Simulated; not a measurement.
# Au8Al16, r2SCAN: a self-consistent calculation at fixed positions

Program: an electronic-structure code (development build), plane waves with its own PAW datasets. The cell is strained, with displaced atoms. It was generated, and needn't be a real material.

## Input

Lengths are in Å, energies in eV and positions fractional. Keys for the starting density, mixing and convergence are left out.

```yaml
crystal:
  lattice:
    - [0.074829, 5.793024, 5.780914]
    - [8.739487, -2.907506, 0.123237]
    - [5.812483, 5.773487, 0.094366]
  atoms:
    - { symbol: Au, position: [0.9937, 0.006211, 0.002003] }
    - { symbol: Au, position: [0.012194, 0.998442, 0.491415] }
    - { symbol: Au, position: [0.49367, 0.49553, 0.253793] }
    - { symbol: Au, position: [0.502508, 0.496491, 0.749355] }
    - { symbol: Au, position: [0.454012, 0.977841, 0.029961] }
    - { symbol: Au, position: [0.47892, 0.993768, 0.513971] }
    - { symbol: Au, position: [0.990078, 0.497122, 0.249651] }
    - { symbol: Au, position: [0.985104, 0.509838, 0.756348] }
    - { symbol: Al, position: [0.270106, 0.133751, 0.030279] }
    - { symbol: Al, position: [0.239718, 0.118795, 0.568715] }
    - { symbol: Al, position: [0.75838, 0.639709, 0.299004] }
    - { symbol: Al, position: [0.742901, 0.616982, 0.817044] }
    - { symbol: Al, position: [0.74973, 0.117519, 0.056463] }
    - { symbol: Al, position: [0.722683, 0.097746, 0.586002] }
    - { symbol: Al, position: [0.243983, 0.63666, 0.305199] }
    - { symbol: Al, position: [0.264187, 0.624579, 0.804671] }
    - { symbol: Al, position: [0.747269, 0.382891, 0.173183] }
    - { symbol: Al, position: [0.749772, 0.370231, 0.68459] }
    - { symbol: Al, position: [0.259847, 0.883257, 0.417038] }
    - { symbol: Al, position: [0.257548, 0.900421, 0.907844] }
    - { symbol: Al, position: [0.264578, 0.37804, 0.168619] }
    - { symbol: Al, position: [0.25897, 0.376513, 0.680968] }
    - { symbol: Al, position: [0.770359, 0.884232, 0.433171] }
    - { symbol: Al, position: [0.733986, 0.848667, 0.948005] }
kpoints:
  mp_grid: { grid: [3, 3, 4], shift: [0.5, 0.5, 0.0] }
magnetization:
  spin_polarized: false
scf:
  occupations: { method: fermi_dirac }
  lower_state_search: "off"
hamiltonian:
  pseudopotentials: { kind: paw }
  xc: r2scan
basis:
  ecutwfc: 500
```

## Result

- Free energy: -113961.5847 eV per cell, -4748.3994 eV per atom (its zero depends on the PAW datasets)
- Energy extrapolated to zero smearing: -113961.4734 eV per cell
- Valence electrons: 200
- k-points at the start of the run: 19
- Spin: not polarised

Electrons near each atom are the smooth valence density's integral over a sphere (radii in Å: Au 1.40, Al 1.40). The spheres may overlap, only waves up to 11 Å⁻¹ are summed, and the values aren't ionic charges.

| Atom | Electrons |
|---|---|
| Au 1 | 18.53 |
| Au 2 | 18.46 |
| Au 3 | 18.51 |
| Au 4 | 18.54 |
| Au 5 | 18.62 |
| Au 6 | 18.48 |
| Au 7 | 18.33 |
| Au 8 | 18.45 |
| Al 9 | 2.72 |
| Al 10 | 2.56 |
| Al 11 | 2.46 |
| Al 12 | 2.67 |
| Al 13 | 2.36 |
| Al 14 | 2.35 |
| Al 15 | 2.52 |
| Al 16 | 2.43 |
| Al 17 | 2.54 |
| Al 18 | 2.43 |
| Al 19 | 2.75 |
| Al 20 | 2.71 |
| Al 21 | 2.45 |
| Al 22 | 2.44 |
| Al 23 | 2.46 |
| Al 24 | 2.42 |

Long-wave Fourier components of the smooth valence density, as its integral over the cell times exp(-iG·r), in electrons:

| h k l | d, Å | Re | Im |
|---|---|---|---|
| 1 0 1 | 6.996 | -0.42 | -0.28 |
| 0 1 1 | 6.946 | -1.44 | -1.98 |
| 0 1 0 | 6.755 | 0.35 | 2.82 |
| 1 -1 0 | 6.638 | 0.98 | -8.75 |
| 1 0 0 | 5.770 | -0.31 | -5.37 |
| 1 1 1 | 5.393 | -0.46 | -3.15 |
| 0 0 1 | 5.268 | 0.71 | -2.02 |
| 0 2 1 | 4.506 | 2.70 | -0.96 |
| 1 -1 1 | 4.458 | 1.66 | 2.05 |
| 1 -2 0 | 4.110 | -0.46 | 3.82 |
| 1 1 2 | 4.095 | -0.04 | -0.23 |
| 2 0 1 | 3.925 | 0.06 | 5.09 |
| 2 -1 1 | 3.906 | 0.46 | 4.71 |
| 1 -2 -1 | 3.880 | 3.94 | 3.18 |

This state isn't known to be the ground state.
